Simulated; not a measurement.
# K2Se4Nb2, PBE: a self-consistent calculation at fixed positions

Program: an electronic-structure code (development build), plane waves with its own PAW datasets. The cell is strained, with displaced atoms. It was generated, and needn't be a real material.

## Input

Lengths are in Å, energies in eV and positions fractional. Keys for the starting density, mixing and convergence are left out.

```yaml
crystal:
  lattice:
    - [3.581734, -0.005547, -0.016449]
    - [-1.795671, 3.055515, -0.005399]
    - [-0.080541, -0.077026, 17.353066]
  atoms:
    - { symbol: K, position: [0.991322, 0.001698, 0.000315] }
    - { symbol: K, position: [0.007822, 0.001661, 0.499853] }
    - { symbol: Se, position: [0.331683, 0.661943, 0.151729] }
    - { symbol: Se, position: [0.665911, 0.330578, 0.653619] }
    - { symbol: Se, position: [0.336681, 0.66497, 0.347667] }
    - { symbol: Se, position: [0.661785, 0.322305, 0.848221] }
    - { symbol: Nb, position: [0.012388, 0.010384, 0.251179] }
    - { symbol: Nb, position: [0.00458, 0.017483, 0.749668] }
kpoints:
  mp_grid: { grid: [6, 6, 1], shift: [0.0, 0.5, 0.5] }
magnetization:
  spin_polarized: false
scf:
  occupations: { method: fermi_dirac }
  lower_state_search: "off"
hamiltonian:
  pseudopotentials: { kind: paw }
  xc: pbe
basis:
  ecutwfc: 420
```

## Result

- Free energy: -34064.1632 eV per cell, -4258.0204 eV per atom (its zero depends on the PAW datasets)
- Energy extrapolated to zero smearing: -34064.1597 eV per cell
- Valence electrons: 108
- k-points at the start of the run: 18
- Spin: not polarised

Electrons near each atom are the smooth valence density's integral over a sphere (radii in Å: K 1.40, Se 1.40, Nb 1.40). The spheres may overlap, only waves up to 11 Å⁻¹ are summed, and the values aren't ionic charges.

| Atom | Electrons |
|---|---|
| K 1 | 7.88 |
| K 2 | 7.87 |
| Se 3 | 15.14 |
| Se 4 | 15.17 |
| Se 5 | 15.17 |
| Se 6 | 15.15 |
| Nb 7 | 11.26 |
| Nb 8 | 11.27 |

Long-wave Fourier components of the smooth valence density, as its integral over the cell times exp(-iG·r), in electrons:

| h k l | d, Å | Re | Im |
|---|---|---|---|
| 0 0 1 | 17.352 | 0.08 | 0.05 |
| 0 0 2 | 8.676 | -28.1 | 0.19 |
| 0 0 3 | 5.784 | 0.47 | -0.41 |
| 0 0 4 | 4.338 | -9.53 | 0.09 |
| 0 0 5 | 3.470 | -1.29 | -0.03 |
| 1 -1 0 | 3.094 | 2.07 | 1.18 |
| 1 0 0 | 3.085 | 1.60 | -0.85 |
| 0 1 0 | 3.053 | 2.37 | -1.99 |
| 1 -1 -1 | 3.047 | -30.9 | 1.38 |
| 1 0 -1 | 3.044 | 31.2 | 0.63 |
| 1 -1 1 | 3.044 | 30.1 | -0.34 |
| 1 0 1 | 3.031 | -31.3 | 0.20 |
| 0 1 -1 | 3.011 | -31.3 | -1.21 |
| 0 1 1 | 3.002 | 31.4 | 0.66 |

This state isn't known to be the ground state.
